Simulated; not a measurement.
# La2Os4, r2SCANh: a self-consistent calculation at fixed positions

Program: an electronic-structure code (development build), plane waves with its own PAW datasets. The cell matches entry 1537874 of the Crystallography Open Database, at 1.011 times its volume per atom.

## Input

Lengths are in Å, energies in eV and positions fractional. Keys for the starting density, mixing and convergence are left out.

```yaml
crystal:
  lattice:
    - [0.0, 3.88195243, 3.88195243]
    - [3.88195243, 0.0, 3.88195243]
    - [3.88195243, 3.88195243, 0.0]
  atoms:
    - { symbol: La, position: [0.0, 0.0, 0.0] }
    - { symbol: La, position: [0.25, 0.25, 0.25] }
    - { symbol: Os, position: [0.625, 0.625, 0.625], spin: 2.0 }
    - { symbol: Os, position: [0.125, 0.625, 0.625], spin: 2.0 }
    - { symbol: Os, position: [0.625, 0.625, 0.125], spin: 2.0 }
    - { symbol: Os, position: [0.625, 0.125, 0.625], spin: 2.0 }
kpoints:
  mp_grid: { grid: [4, 4, 4], shift: [0, 0, 0] }
magnetization:
  spin_polarized: true
scf:
  occupations: { method: cold, width: 0.0176 }
hamiltonian:
  pseudopotentials: { kind: paw }
  xc: r2scanh
basis:
  ecutwfc: 500
```

## Result

- Free energy: -58113.1002 eV per cell, -9685.5167 eV per atom (its zero depends on the PAW datasets)
- Energy extrapolated to zero smearing: -58113.0998 eV per cell
- Valence electrons: 86
- k-points at the start of the run: 8
- Spin: collinear
- Total spin moment of the cell: about 1.5 μB

Electrons near each atom are the smooth valence density's integral over a sphere (radii in Å: La 1.40, Os 1.40). The spheres may overlap, only waves up to 11 Å⁻¹ are summed, and the values aren't ionic charges. The spin moments are the program's own, from other spheres that don't overlap.

| Atom | Electrons | Spin moment, μB |
|---|---|---|
| La 1 | 8.34 | -0.06 |
| La 2 | 8.34 | -0.06 |
| Os 3 | 14.89 | 0.41 |
| Os 4 | 14.89 | 0.41 |
| Os 5 | 14.89 | 0.41 |
| Os 6 | 14.89 | 0.41 |

Long-wave Fourier components of the smooth valence density, as its integral over the cell times exp(-iG·r), in electrons:

| h k l | d, Å | Re | Im |
|---|---|---|---|
| 0 0 1 | 4.482 | -10.6 | 10.6 |
| 0 1 0 | 4.482 | -10.6 | 10.6 |
| 1 0 0 | 4.482 | -10.6 | 10.6 |
| 1 1 1 | 4.482 | -10.6 | -10.6 |
| 0 1 -1 | 2.745 | 6.54 | 0.00 |
| 1 0 -1 | 2.745 | 6.54 | 0.00 |
| 1 1 2 | 2.745 | 6.54 | 0.00 |
| 1 2 1 | 2.745 | 6.54 | 0.00 |
| 1 -1 0 | 2.745 | 6.54 | 0.00 |
| 2 1 1 | 2.745 | 6.54 | 0.00 |
| 0 1 2 | 2.341 | 11.7 | 11.7 |
| 0 2 1 | 2.341 | 11.7 | 11.7 |
| 1 0 2 | 2.341 | 11.7 | 11.7 |
| 1 1 -1 | 2.341 | 11.7 | -11.7 |

This state isn't known to be the ground state.
